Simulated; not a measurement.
# Br6Be2Rb2, PBE: a self-consistent calculation at fixed positions

Program: an electronic-structure code (development build), plane waves with its own PAW datasets. The cell is a known structure type with other elements put in, at an estimated volume. It was generated, and needn't be a real material.

## Input

Lengths are in Å, energies in eV and positions fractional. Keys for the starting density, mixing and convergence are left out.

```yaml
crystal:
  lattice:
    - [3.740241, 6.478286, 0.0]
    - [-3.740241, 6.478286, 0.0]
    - [0.0, 0.0, 6.413813]
  atoms:
    - { symbol: Br, position: [0.1614, 0.6772, 0.2715] }
    - { symbol: Br, position: [0.3228, 0.8386, 0.7715] }
    - { symbol: Br, position: [0.1614, 0.1614, 0.2715] }
    - { symbol: Br, position: [0.8386, 0.3228, 0.7715] }
    - { symbol: Br, position: [0.6772, 0.1614, 0.2715] }
    - { symbol: Br, position: [0.8386, 0.8386, 0.7715] }
    - { symbol: Be, position: [0.0, 0.0, 0.9954] }
    - { symbol: Be, position: [0.0, 0.0, 0.4954] }
    - { symbol: Rb, position: [0.3333, 0.3334, 0.75] }
    - { symbol: Rb, position: [0.6666, 0.6667, 0.25] }
kpoints:
  mp_grid: { grid: [3, 3, 3], shift: [0.0, 0.0, 0.5] }
magnetization:
  spin_polarized: false
scf:
  occupations: { method: fermi_dirac, width: 0.0181 }
  lower_state_search: "off"
hamiltonian:
  pseudopotentials: { kind: paw }
  xc: pbe
basis:
  ecutwfc: 420
```

## Result

- Free energy: -23430.2461 eV per cell, -2343.0246 eV per atom (its zero depends on the PAW datasets)
- Energy extrapolated to zero smearing: -23430.2461 eV per cell
- Valence electrons: 64
- k-points at the start of the run: 10
- Spin: not polarised

Electrons near each atom are the smooth valence density's integral over a sphere (radii in Å: Br 1.40, Be 1.31, Rb 1.40). The spheres may overlap, only waves up to 11 Å⁻¹ are summed, and the values aren't ionic charges.

| Atom | Electrons |
|---|---|
| Br 1 | 6.06 |
| Br 2 | 6.06 |
| Br 3 | 6.06 |
| Br 4 | 6.06 |
| Br 5 | 6.06 |
| Br 6 | 6.06 |
| Be 7 | 1.21 |
| Be 8 | 1.21 |
| Rb 9 | 7.43 |
| Rb 10 | 7.43 |

Long-wave Fourier components of the smooth valence density, as its integral over the cell times exp(-iG·r), in electrons:

| h k l | d, Å | Re | Im |
|---|---|---|---|
| 0 1 0 | 6.478 | 2.70 | 0.00 |
| 1 0 0 | 6.478 | 2.70 | 0.00 |
| 1 1 0 | 6.478 | 2.70 | 0.00 |
| 0 1 1 | 4.558 | 2.92 | 1.07 |
| 0 1 -1 | 4.558 | -2.92 | 1.07 |
| 1 0 1 | 4.558 | 2.92 | 1.07 |
| 1 0 -1 | 4.558 | -2.92 | 1.07 |
| 1 1 1 | 4.558 | -2.92 | -1.07 |
| 1 1 -1 | 4.558 | 2.92 | -1.07 |
| 1 -1 0 | 3.740 | 3.75 | 0.01 |
| 1 2 0 | 3.740 | 3.75 | 0.00 |
| 2 1 0 | 3.740 | 3.75 | 0.00 |
| 0 2 0 | 3.239 | -13.4 | 0.00 |
| 2 0 0 | 3.239 | -13.4 | 0.00 |

This state isn't known to be the ground state.
